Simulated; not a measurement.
# ScRh, a composed functional: a self-consistent calculation at fixed positions

Program: an electronic-structure code (development build), plane waves with its own PAW datasets. The cell matches entry 2310892 of the Crystallography Open Database, at 1.033 times its volume per atom.

## Input

Lengths are in Å, energies in eV and positions fractional. Keys for the starting density, mixing and convergence are left out.

```yaml
crystal:
  lattice:
    - [3.23896857, 0.0, 0.0]
    - [0.0, 3.23896857, 0.0]
    - [0.0, 0.0, 3.23896857]
  atoms:
    - { symbol: Sc, position: [0.5, 0.5, 0.5] }
    - { symbol: Rh, position: [0.0, 0.0, 0.0], spin: 1.0 }
kpoints:
  mp_grid: { grid: [3, 3, 3], shift: [0, 0, 0] }
magnetization:
  spin_polarized: true
scf:
  occupations: { method: gaussian, width: 0.0354 }
hamiltonian:
  pseudopotentials: { kind: paw }
  xc:
    exchange: pbe
    correlation: pbe
    exx: [{ coeff: 0.286, omega: 1.058 }, { coeff: 0.067 }]
basis:
  ecutwfc: 420
```

## Result

The hybrid ran on the mesh above. Its free energy and density were then corrected to a 6×6×6 mesh, by adding the change that a PBE run showed between the two meshes.

- Free energy: -8543.6898 eV per cell, -4271.8449 eV per atom (its zero depends on the PAW datasets)
- Valence electrons: 28
- k-points at the start of the run: 4
- Spin: collinear, with every site's spin moment under 0.01 μB

Electrons near each atom are the smooth valence density's integral over a sphere (radii in Å: Sc 1.40, Rh 1.40). The spheres may overlap, only waves up to 11 Å⁻¹ are summed, and the values aren't ionic charges.

| Atom | Electrons |
|---|---|
| Sc 1 | 9.63 |
| Rh 2 | 16.31 |

Long-wave Fourier components of the smooth valence density, as its integral over the cell times exp(-iG·r), in electrons:

| h k l | d, Å | Re | Im |
|---|---|---|---|
| 0 0 1 | 3.239 | 4.75 | 0.00 |
| 0 1 0 | 3.239 | 4.75 | 0.00 |
| 1 0 0 | 3.239 | 4.75 | 0.00 |
| 0 1 1 | 2.290 | 12.8 | 0.00 |
| 0 1 -1 | 2.290 | 12.8 | 0.00 |
| 1 0 1 | 2.290 | 12.8 | 0.00 |
| 1 0 -1 | 2.290 | 12.8 | 0.00 |
| 1 1 0 | 2.290 | 12.8 | 0.00 |
| 1 -1 0 | 2.290 | 12.8 | 0.00 |
| 1 1 1 | 1.870 | 2.22 | 0.00 |
| 1 1 -1 | 1.870 | 2.22 | 0.00 |
| 1 -1 1 | 1.870 | 2.22 | 0.00 |
| 1 -1 -1 | 1.870 | 2.22 | 0.00 |
| 0 0 2 | 1.619 | 7.30 | 0.00 |

This state isn't known to be the ground state.
